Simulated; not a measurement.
# InB2, a composed functional: a self-consistent calculation at fixed positions

Program: an electronic-structure code (development build), plane waves with its own PAW datasets. The cell is a known structure type with other elements put in, then strained and with its atoms displaced. It was generated, and needn't be a real material.

## Input

Lengths are in Å, energies in eV and positions fractional. Keys for the starting density, mixing and convergence are left out.

```yaml
crystal:
  lattice:
    - [1.715902, 2.950253, -0.002657]
    - [-1.662611, 2.919485, 0.036722]
    - [-0.042065, 0.021009, 3.660579]
  atoms:
    - { symbol: In, position: [0.985549, 0.98833, 0.882425] }
    - { symbol: B, position: [0.359637, 0.346047, 0.573496] }
    - { symbol: B, position: [0.631104, 0.660492, 0.522426] }
kpoints:
  mp_grid: { grid: [6, 6, 5], shift: [0.5, 0.5, 0.5] }
magnetization:
  spin_polarized: false
scf:
  occupations: { method: fermi_dirac }
  lower_state_search: "off"
hamiltonian:
  pseudopotentials: { kind: paw }
  xc:
    exchange: { pbe: { weight: 1.0, kappa: 0.918, mu: 0.2321 } }
    correlation: lda
basis:
  ecutwfc: 420
```

## Result

- Free energy: -5983.0017 eV per cell, -1994.3339 eV per atom (its zero depends on the PAW datasets)
- Energy extrapolated to zero smearing: -5982.9834 eV per cell
- Valence electrons: 19
- k-points at the start of the run: 90
- Spin: not polarised

Electrons near each atom are the smooth valence density's integral over a sphere (radii in Å: In 1.40, B 1.15). The spheres may overlap, only waves up to 11 Å⁻¹ are summed, and the values aren't ionic charges.

| Atom | Electrons |
|---|---|
| In 1 | 11.85 |
| B 2 | 3.08 |
| B 3 | 2.94 |

Long-wave Fourier components of the smooth valence density, as its integral over the cell times exp(-iG·r), in electrons:

| h k l | d, Å | Re | Im |
|---|---|---|---|
| 0 0 1 | 3.660 | 3.09 | 6.93 |
| 1 0 0 | 2.951 | 5.54 | 0.60 |
| 1 1 0 | 2.934 | 6.59 | 1.26 |
| 0 1 0 | 2.904 | 5.80 | 0.54 |
| 1 0 -1 | 2.313 | 5.47 | -3.20 |
| 0 1 1 | 2.304 | 5.06 | 3.83 |
| 1 1 1 | 2.303 | 3.68 | 4.47 |
| 1 0 1 | 2.281 | 5.07 | 3.87 |
| 1 1 -1 | 2.276 | 5.39 | -2.90 |
| 0 1 -1 | 2.247 | 5.00 | -3.27 |
| 0 0 2 | 1.830 | 0.87 | 3.76 |
| 2 1 0 | 1.706 | 3.78 | 0.92 |
| 1 -1 0 | 1.689 | 3.93 | 0.08 |
| 1 2 0 | 1.679 | 3.63 | 0.83 |

This state isn't known to be the ground state.
